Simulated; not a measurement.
# Hf2Si2Se2, a composed functional: a self-consistent calculation at fixed positions

Program: an electronic-structure code (development build), plane waves with its own PAW datasets. The cell matches entry 1538433 of the Crystallography Open Database, at 0.985 times its volume per atom.

## Input

Lengths are in Å, energies in eV and positions fractional. Keys for the starting density, mixing and convergence are left out.

```yaml
crystal:
  lattice:
    - [3.612188, 0.0, 0.0]
    - [0.0, 3.612188, 0.0]
    - [0.0, 0.0, 8.279174]
  atoms:
    - { symbol: Hf, position: [0.0, 0.5, 0.259] }
    - { symbol: Hf, position: [0.5, 0.0, 0.741] }
    - { symbol: Si, position: [0.0, 0.0, 0.0] }
    - { symbol: Si, position: [0.5, 0.5, 0.0] }
    - { symbol: Se, position: [0.0, 0.5, 0.615] }
    - { symbol: Se, position: [0.5, 0.0, 0.385] }
kpoints:
  mp_grid: { grid: [5, 5, 2], shift: [0.5, 0.5, 0.0] }
magnetization:
  spin_polarized: false
scf:
  occupations: { method: fermi_dirac }
  lower_state_search: "off"
hamiltonian:
  pseudopotentials: { kind: paw }
  xc: { exchange: { b88: 0.32, rpbe: 0.68 }, correlation: lda }
basis:
  ecutwfc: 420
```

## Result

- Free energy: -43990.4316 eV per cell, -7331.7386 eV per atom (its zero depends on the PAW datasets)
- Energy extrapolated to zero smearing: -43990.4026 eV per cell
- Valence electrons: 92
- k-points at the start of the run: 12
- Spin: not polarised

Electrons near each atom are the smooth valence density's integral over a sphere (radii in Å: Hf 1.40, Si 1.40, Se 1.40). The spheres may overlap, only waves up to 11 Å⁻¹ are summed, and the values aren't ionic charges.

| Atom | Electrons |
|---|---|
| Hf 1 | 24.00 |
| Hf 2 | 24.00 |
| Si 3 | 3.61 |
| Si 4 | 3.61 |
| Se 5 | 15.30 |
| Se 6 | 15.30 |

Long-wave Fourier components of the smooth valence density, as its integral over the cell times exp(-iG·r), in electrons:

| h k l | d, Å | Re | Im |
|---|---|---|---|
| 0 0 1 | 8.279 | -18.5 | 0.00 |
| 0 0 2 | 4.140 | -33.5 | 0.00 |
| 0 1 1 | 3.311 | 0.00 | 21.5 |
| 0 1 -1 | 3.311 | 0.00 | -21.5 |
| 1 0 1 | 3.311 | 0.00 | -21.5 |
| 1 0 -1 | 3.311 | 0.00 | 21.5 |
| 0 0 3 | 2.760 | 18.7 | 0.00 |
| 0 1 2 | 2.722 | 0.00 | 16.8 |
| 0 1 -2 | 2.722 | 0.00 | -16.8 |
| 1 0 2 | 2.722 | 0.00 | -16.8 |
| 1 0 -2 | 2.722 | 0.00 | 16.8 |
| 1 1 0 | 2.554 | -49.1 | 0.00 |
| 1 -1 0 | 2.554 | -49.1 | 0.00 |
| 1 1 1 | 2.441 | 16.8 | 0.00 |

This state isn't known to be the ground state.
